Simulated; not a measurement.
# K2Au2S2, PBE: a self-consistent calculation at fixed positions

Program: an electronic-structure code (development build), plane waves with its own PAW datasets. The cell matches entry 1510204 of the Crystallography Open Database, at 0.974 times its volume per atom.

## Input

Lengths are in Å, energies in eV and positions fractional. Keys for the starting density, mixing and convergence are left out.

```yaml
crystal:
  lattice:
    - [3.124864, 3.891209, 0.0]
    - [3.124864, -3.891209, 0.0]
    - [0.0, 0.0, -6.463868]
  atoms:
    - { symbol: K, position: [0.373, 0.627, 0.75] }
    - { symbol: K, position: [0.627, 0.373, 0.25] }
    - { symbol: Au, position: [0.0, 0.0, 0.0] }
    - { symbol: Au, position: [0.0, 0.0, 0.5] }
    - { symbol: S, position: [0.792, 0.208, 0.75] }
    - { symbol: S, position: [0.208, 0.792, 0.25] }
kpoints:
  mp_grid: { grid: [4, 4, 3], shift: [0.0, 0.0, 0.0] }
magnetization:
  spin_polarized: false
scf:
  occupations: { method: fermi_dirac }
  lower_state_search: "off"
hamiltonian:
  pseudopotentials: { kind: paw }
  xc: pbe
basis:
  ecutwfc: 420
```

## Result

- Free energy: -31182.8514 eV per cell, -5197.1419 eV per atom (its zero depends on the PAW datasets)
- Energy extrapolated to zero smearing: -31182.8514 eV per cell
- Valence electrons: 68
- k-points at the start of the run: 14
- Spin: not polarised

Electrons near each atom are the smooth valence density's integral over a sphere (radii in Å: K 1.40, Au 1.40, S 1.32). The spheres may overlap, only waves up to 11 Å⁻¹ are summed, and the values aren't ionic charges.

| Atom | Electrons |
|---|---|
| K 1 | 7.84 |
| K 2 | 7.84 |
| Au 3 | 18.01 |
| Au 4 | 18.01 |
| S 5 | 5.52 |
| S 6 | 5.52 |

Long-wave Fourier components of the smooth valence density, as its integral over the cell times exp(-iG·r), in electrons:

| h k l | d, Å | Re | Im |
|---|---|---|---|
| 0 1 0 | 4.873 | 24.0 | 0.00 |
| 1 0 0 | 4.873 | 24.0 | 0.00 |
| 1 -1 0 | 3.891 | 21.2 | 0.00 |
| 0 1 1 | 3.891 | -1.57 | 0.00 |
| 0 1 -1 | 3.891 | 1.57 | 0.00 |
| 1 0 1 | 3.891 | 1.57 | 0.00 |
| 1 0 -1 | 3.891 | -1.57 | 0.00 |
| 1 -1 1 | 3.334 | -14.0 | 0.00 |
| 1 -1 -1 | 3.334 | 14.0 | 0.00 |
| 0 0 2 | 3.232 | 8.04 | 0.00 |
| 1 1 0 | 3.125 | 39.9 | 0.00 |
| 0 1 2 | 2.693 | 26.5 | 0.00 |
| 0 1 -2 | 2.693 | 26.5 | 0.00 |
| 1 0 2 | 2.693 | 26.5 | 0.00 |

This state isn't known to be the ground state.
